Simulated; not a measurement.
# F6RbCsKCr, r2SCAN: a self-consistent calculation at fixed positions

Program: an electronic-structure code (development build), plane waves with its own PAW datasets. The cell is a crystal's, with a point defect. It was generated, and needn't be a real material.

## Input

Lengths are in Å, energies in eV and positions fractional. Keys for the starting density, mixing and convergence are left out.

```yaml
crystal:
  lattice:
    - [0.027573, 4.454247, 4.434039]
    - [4.653117, 0.031152, 4.430459]
    - [4.651893, 4.449443, 0.032377]
  atoms:
    - { symbol: F, position: [0.798894, 0.206751, 0.202562] }
    - { symbol: F, position: [0.222661, 0.786459, 0.216032] }
    - { symbol: F, position: [0.233043, 0.780186, 0.784576] }
    - { symbol: F, position: [0.765732, 0.223787, 0.778097] }
    - { symbol: F, position: [0.220333, 0.201148, 0.772079] }
    - { symbol: F, position: [0.780892, 0.776374, 0.201329] }
    - { symbol: Rb, position: [0.225799, 0.263616, 0.256394] }
    - { symbol: Cs, position: [0.754417, 0.760531, 0.736763] }
    - { symbol: K, position: [0.507694, 0.48255, 0.496509] }
    - { symbol: Cr, position: [0.989026, 0.01963, 0.99207], spin: 3.0 }
kpoints:
  mp_grid: { grid: [4, 4, 4], shift: [0.5, 0.0, 0.5] }
magnetization:
  spin_polarized: true
scf:
  occupations: { method: fermi_dirac }
hamiltonian:
  pseudopotentials: { kind: paw }
  xc: r2scan
basis:
  ecutwfc: 500
```

## Result

- Free energy: -18761.3373 eV per cell, -1876.1337 eV per atom (its zero depends on the PAW datasets)
- Energy extrapolated to zero smearing: -18761.3373 eV per cell
- Valence electrons: 83
- k-points at the start of the run: 32
- Spin: collinear
- Total spin moment of the cell: about 3.0 μB

Electrons near each atom are the smooth valence density's integral over a sphere (radii in Å: F 0.96, Rb 1.40, Cs 1.40, K 1.40, Cr 1.40). The spheres may overlap, only waves up to 11 Å⁻¹ are summed, and the values aren't ionic charges. The spin moments are the program's own, from other spheres that don't overlap.

| Atom | Electrons | Spin moment, μB |
|---|---|---|
| F 1 | 6.77 | 0.03 |
| F 2 | 6.72 | 0.00 |
| F 3 | 6.71 | 0.00 |
| F 4 | 6.75 | 0.02 |
| F 5 | 6.77 | 0.03 |
| F 6 | 6.73 | 0.01 |
| Rb 7 | 7.44 | 0.00 |
| Cs 8 | 6.69 | 0.00 |
| K 9 | 7.91 | 0.00 |
| Cr 10 | 14.05 | 2.33 |

Long-wave Fourier components of the smooth valence density, as its integral over the cell times exp(-iG·r), in electrons:

| h k l | d, Å | Re | Im |
|---|---|---|---|
| 1 1 1 | 5.224 | 12.4 | 0.40 |
| 1 0 0 | 5.183 | 12.7 | 0.34 |
| 0 1 0 | 5.175 | 13.0 | -2.42 |
| 0 0 1 | 5.173 | 12.6 | 0.21 |
| 0 1 1 | 4.639 | 20.7 | 1.63 |
| 1 0 1 | 4.436 | 19.8 | -0.24 |
| 1 1 0 | 4.416 | 20.4 | -1.59 |
| 1 1 2 | 3.215 | 13.3 | 3.20 |
| 1 2 1 | 3.208 | 13.9 | -3.32 |
| 1 -1 0 | 3.197 | 12.7 | 2.03 |
| 1 0 -1 | 3.188 | 13.4 | 2.85 |
| 2 1 1 | 3.142 | 12.2 | -2.08 |
| 0 1 -1 | 3.117 | 12.7 | -1.16 |
| 1 2 2 | 2.784 | -0.10 | -2.71 |

This state isn't known to be the ground state.
